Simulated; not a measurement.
# Ba2Ti2O6, r2SCAN: a self-consistent calculation at fixed positions

Program: an electronic-structure code (development build), plane waves with its own PAW datasets. The cell matches entry 9016638 of the Crystallography Open Database, at 0.962 times its volume per atom.

## Input

Lengths are in Å, energies in eV and positions fractional. Keys for the starting density, mixing and convergence are left out.

```yaml
crystal:
  lattice:
    - [-7.87338921, 0.0, 0.0]
    - [0.0, -2.80146656, 2.80887119]
    - [0.0, 2.80146656, 2.80887119]
  atoms:
    - { symbol: Ba, position: [0.0, 0.0, 0.0] }
    - { symbol: Ba, position: [0.5, 0.0, 0.0] }
    - { symbol: Ti, position: [0.25, 0.5169, 0.5169] }
    - { symbol: Ti, position: [0.75, 0.5169, 0.5169] }
    - { symbol: O, position: [0.0, 0.401, 0.401] }
    - { symbol: O, position: [0.5, 0.401, 0.401] }
    - { symbol: O, position: [0.25, 0.9926, 0.5046] }
    - { symbol: O, position: [0.75, 0.9926, 0.5046] }
    - { symbol: O, position: [0.25, 0.5046, 0.9926] }
    - { symbol: O, position: [0.75, 0.5046, 0.9926] }
kpoints:
  mp_grid: { grid: [3, 5, 5], shift: [0.0, 0.0, 0.0] }
magnetization:
  spin_polarized: true
scf:
  occupations: { method: cold, width: 0.0318 }
hamiltonian:
  pseudopotentials: { kind: paw }
  xc: r2scan
basis:
  ecutwfc: 500
```

## Result

- Free energy: -20365.3165 eV per cell, -2036.5316 eV per atom (its zero depends on the PAW datasets)
- Energy extrapolated to zero smearing: -20365.3165 eV per cell
- Valence electrons: 80
- k-points at the start of the run: 18
- Spin: collinear, with every site's spin moment under 0.01 μB

Electrons near each atom are the smooth valence density's integral over a sphere (radii in Å: Ba 1.40, Ti 1.40, O 0.95). The spheres may overlap, only waves up to 11 Å⁻¹ are summed, and the values aren't ionic charges.

| Atom | Electrons |
|---|---|
| Ba 1 | 7.56 |
| Ba 2 | 7.56 |
| Ti 3 | 11.71 |
| Ti 4 | 11.71 |
| O 5 | 5.76 |
| O 6 | 5.76 |
| O 7 | 5.76 |
| O 8 | 5.76 |
| O 9 | 5.76 |
| O 10 | 5.76 |

Long-wave Fourier components of the smooth valence density, as its integral over the cell times exp(-iG·r), in electrons:

| h k l | d, Å | Re | Im |
|---|---|---|---|
| 0 0 1 | 3.967 | -14.9 | -3.41 |
| 0 1 0 | 3.967 | -14.9 | -3.41 |
| 2 0 0 | 3.937 | -17.0 | 0.00 |
| 0 1 1 | 2.809 | 4.70 | 5.09 |
| 0 1 -1 | 2.801 | 10.9 | 0.00 |
| 2 0 1 | 2.794 | 12.3 | -7.17 |
| 2 0 -1 | 2.794 | 12.3 | 7.17 |
| 2 1 0 | 2.794 | 12.3 | -7.17 |
| 2 -1 0 | 2.794 | 12.3 | 7.17 |
| 2 1 1 | 2.287 | 9.34 | 9.62 |
| 2 -1 -1 | 2.287 | 9.34 | -9.62 |
| 2 1 -1 | 2.283 | 13.9 | 0.00 |
| 2 -1 1 | 2.283 | 13.9 | 0.00 |
| 0 0 2 | 1.984 | 25.0 | 4.06 |

This state isn't known to be the ground state.
